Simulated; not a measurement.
# Cd2CO7, PBE: a self-consistent calculation at fixed positions

Program: an electronic-structure code (development build), plane waves with its own PAW datasets. The cell is a crystal's, with a point defect. It was generated, and needn't be a real material.

## Input

Lengths are in Å, energies in eV and positions fractional. Keys for the starting density, mixing and convergence are left out.

```yaml
crystal:
  lattice:
    - [1.972285, -4.531278, -0.005677]
    - [1.979126, -1.831248, -4.147523]
    - [4.153004, 1.843677, 4.145467]
  atoms:
    - { symbol: Cd, position: [0.984777, 0.981921, 0.009201] }
    - { symbol: Cd, position: [0.543445, 0.970161, 0.50647] }
    - { symbol: C, position: [0.727552, 0.533318, 0.762746] }
    - { symbol: O, position: [0.237483, 0.522612, 0.269011] }
    - { symbol: O, position: [0.264366, 0.512245, 0.735636] }
    - { symbol: O, position: [0.267807, 0.967022, 0.743695] }
    - { symbol: O, position: [0.75719, 0.020873, 0.767024] }
    - { symbol: O, position: [0.766679, 0.481243, 0.210792] }
    - { symbol: O, position: [0.742245, 0.04386, 0.251251] }
    - { symbol: O, position: [0.239019, 0.029353, 0.241214] }
kpoints:
  mp_grid: { grid: [4, 5, 4], shift: [0.0, 0.0, 0.5] }
magnetization:
  spin_polarized: false
scf:
  occupations: { method: fermi_dirac }
  lower_state_search: "off"
hamiltonian:
  pseudopotentials: { kind: paw }
  xc: pbe
basis:
  ecutwfc: 420
```

## Result

- Free energy: -20696.7257 eV per cell, -2069.6726 eV per atom (its zero depends on the PAW datasets)
- Energy extrapolated to zero smearing: -20696.5400 eV per cell
- Valence electrons: 86
- k-points at the start of the run: 40
- Spin: not polarised

Electrons near each atom are the smooth valence density's integral over a sphere (radii in Å: Cd 1.40, C 1.06, O 0.95). The spheres may overlap, only waves up to 11 Å⁻¹ are summed, and the values aren't ionic charges.

| Atom | Electrons |
|---|---|
| Cd 1 | 20.43 |
| Cd 2 | 19.37 |
| C 3 | 2.74 |
| O 4 | 5.11 |
| O 5 | 5.47 |
| O 6 | 5.43 |
| O 7 | 5.60 |
| O 8 | 5.47 |
| O 9 | 5.61 |
| O 10 | 5.42 |

Long-wave Fourier components of the smooth valence density, as its integral over the cell times exp(-iG·r), in electrons:

| h k l | d, Å | Re | Im |
|---|---|---|---|
| 0 0 1 | 5.445 | 1.01 | -2.44 |
| 1 0 0 | 4.145 | 0.29 | 3.39 |
| 0 1 -1 | 4.145 | 3.80 | -3.63 |
| 1 1 0 | 4.136 | 2.63 | 6.84 |
| 1 1 -1 | 3.802 | 32.0 | 0.23 |
| 0 1 0 | 3.792 | 32.1 | 3.65 |
| 1 0 1 | 3.783 | 32.0 | -3.36 |
| 1 0 -1 | 2.962 | 23.5 | 3.22 |
| 0 1 -2 | 2.957 | 22.8 | 5.59 |
| 1 1 1 | 2.946 | 23.5 | -0.47 |
| 0 0 2 | 2.722 | -4.33 | -3.73 |
| 1 1 -2 | 2.605 | 0.42 | 1.42 |
| 0 1 1 | 2.597 | -2.41 | 0.69 |
| 1 0 2 | 2.590 | 0.89 | 6.24 |

This state isn't known to be the ground state.
